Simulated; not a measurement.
# GdB6, PBE: a self-consistent calculation at fixed positions

Program: an electronic-structure code (development build), plane waves with its own PAW datasets. The cell matches entry 1009053 of the Crystallography Open Database, at 0.985 times its volume per atom.

## Input

Lengths are in Å, energies in eV and positions fractional. Keys for the starting density, mixing and convergence are left out.

```yaml
crystal:
  lattice:
    - [4.09128387, 0.0, 0.0]
    - [0.0, 4.09128387, 0.0]
    - [0.0, 0.0, 4.09128387]
  atoms:
    - { symbol: Gd, position: [0.0, 0.0, 0.0] }
    - { symbol: B, position: [0.207, 0.5, 0.5] }
    - { symbol: B, position: [0.5, 0.207, 0.5] }
    - { symbol: B, position: [0.793, 0.5, 0.5] }
    - { symbol: B, position: [0.5, 0.793, 0.5] }
    - { symbol: B, position: [0.5, 0.5, 0.207] }
    - { symbol: B, position: [0.5, 0.5, 0.793] }
kpoints:
  mp_grid: { grid: [5, 5, 5], shift: [0.5, 0.5, 0.5] }
magnetization:
  spin_polarized: true
scf:
  occupations: { method: fermi_dirac }
hamiltonian:
  pseudopotentials: { kind: paw }
  xc: pbe
basis:
  ecutwfc: 420
```

## Result

- Free energy: -10270.7277 eV per cell, -1467.2468 eV per atom (its zero depends on the PAW datasets)
- Energy extrapolated to zero smearing: -10270.6844 eV per cell
- Valence electrons: 36
- k-points at the start of the run: 10
- Spin: collinear
- Total spin moment of the cell: about 6.7 μB

Electrons near each atom are the smooth valence density's integral over a sphere (radii in Å: Gd 1.40, B 1.15). The spheres may overlap, only waves up to 11 Å⁻¹ are summed, and the values aren't ionic charges. The spin moments are the program's own, from other spheres that don't overlap.

| Atom | Electrons | Spin moment, μB |
|---|---|---|
| Gd 1 | 15.66 | 6.69 |
| B 2 | 3.76 | 0.00 |
| B 3 | 3.76 | 0.00 |
| B 4 | 3.76 | 0.00 |
| B 5 | 3.76 | 0.00 |
| B 6 | 3.76 | 0.00 |
| B 7 | 3.76 | 0.00 |

Long-wave Fourier components of the smooth valence density, as its integral over the cell times exp(-iG·r), in electrons:

| h k l | d, Å | Re | Im |
|---|---|---|---|
| 0 0 1 | 4.091 | 5.89 | 0.00 |
| 0 1 0 | 4.091 | 5.89 | 0.00 |
| 1 0 0 | 4.091 | 5.89 | 0.00 |
| 0 1 1 | 2.893 | 11.4 | 0.00 |
| 0 1 -1 | 2.893 | 11.4 | 0.00 |
| 1 0 1 | 2.893 | 11.4 | 0.00 |
| 1 0 -1 | 2.893 | 11.4 | 0.00 |
| 1 1 0 | 2.893 | 11.4 | 0.00 |
| 1 -1 0 | 2.893 | 11.4 | 0.00 |
| 1 1 1 | 2.362 | 9.73 | 0.00 |
| 1 1 -1 | 2.362 | 9.73 | 0.00 |
| 1 -1 1 | 2.362 | 9.73 | 0.00 |
| 1 -1 -1 | 2.362 | 9.73 | 0.00 |
| 0 0 2 | 2.046 | 8.19 | 0.00 |

This state isn't known to be the ground state.
